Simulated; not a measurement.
# Ge2Nd2Co2, PBE0: a self-consistent calculation at fixed positions

Program: an electronic-structure code (development build), plane waves with its own PAW datasets. The cell matches entry 1528195 of the Crystallography Open Database, at 1.024 times its volume per atom.

## Input

Lengths are in Å, energies in eV and positions fractional. Keys for the starting density, mixing and convergence are left out.

```yaml
crystal:
  lattice:
    - [4.17346, 0.0, 0.0]
    - [0.0, 4.17346, 0.0]
    - [0.0, 0.0, 6.839838]
  atoms:
    - { symbol: Ge, position: [0.0, 0.5, 0.81] }
    - { symbol: Ge, position: [0.5, 0.0, 0.19] }
    - { symbol: Nd, position: [0.0, 0.5, 0.31] }
    - { symbol: Nd, position: [0.5, 0.0, 0.69] }
    - { symbol: Co, position: [0.0, 0.0, 0.0] }
    - { symbol: Co, position: [0.5, 0.5, 0.0] }
kpoints:
  mp_grid: { grid: [3, 3, 2], shift: [0, 0, 0] }
magnetization:
  spin_polarized: false
scf:
  occupations: { method: fermi_dirac }
hamiltonian:
  pseudopotentials: { kind: paw }
  xc: pbe0
basis:
  ecutwfc: 420
```

## Result

The hybrid ran on the mesh above. Its free energy and density were then corrected to a 4×4×3 mesh, by adding the change that a PBE run showed between the two meshes.

- Free energy: -33500.3195 eV per cell, -5583.3866 eV per atom (its zero depends on the PAW datasets)
- Valence electrons: 90
- Spin: not polarised

Electrons near each atom are the smooth valence density's integral over a sphere (radii in Å: Ge 1.40, Nd 1.40, Co 1.39). The spheres may overlap, only waves up to 11 Å⁻¹ are summed, and the values aren't ionic charges.

| Atom | Electrons |
|---|---|
| Ge 1 | 13.23 |
| Ge 2 | 13.23 |
| Nd 3 | 11.50 |
| Nd 4 | 11.49 |
| Co 5 | 16.92 |
| Co 6 | 16.93 |

Long-wave Fourier components of the smooth valence density, as its integral over the cell times exp(-iG·r), in electrons:

| h k l | d, Å | Re | Im |
|---|---|---|---|
| 0 0 1 | 6.840 | 32.8 | 0.00 |
| 0 1 0 | 4.173 | -0.06 | 0.00 |
| 0 1 1 | 3.563 | 0.06 | -5.06 |
| 0 1 -1 | 3.563 | 0.07 | 5.05 |
| 1 0 1 | 3.563 | 0.01 | 5.03 |
| 1 0 -1 | 3.563 | 0.02 | -5.03 |
| 0 0 2 | 3.420 | 0.33 | 0.00 |
| 1 1 0 | 2.951 | -6.80 | 0.02 |
| 1 -1 0 | 2.951 | -6.77 | 0.02 |
| 1 1 1 | 2.710 | 21.5 | 0.00 |
| 1 1 -1 | 2.710 | 21.5 | -0.03 |
| 1 -1 1 | 2.710 | 21.5 | -0.01 |
| 1 -1 -1 | 2.710 | 21.5 | -0.02 |
| 0 1 2 | 2.645 | -0.05 | -19.6 |

This state isn't known to be the ground state.
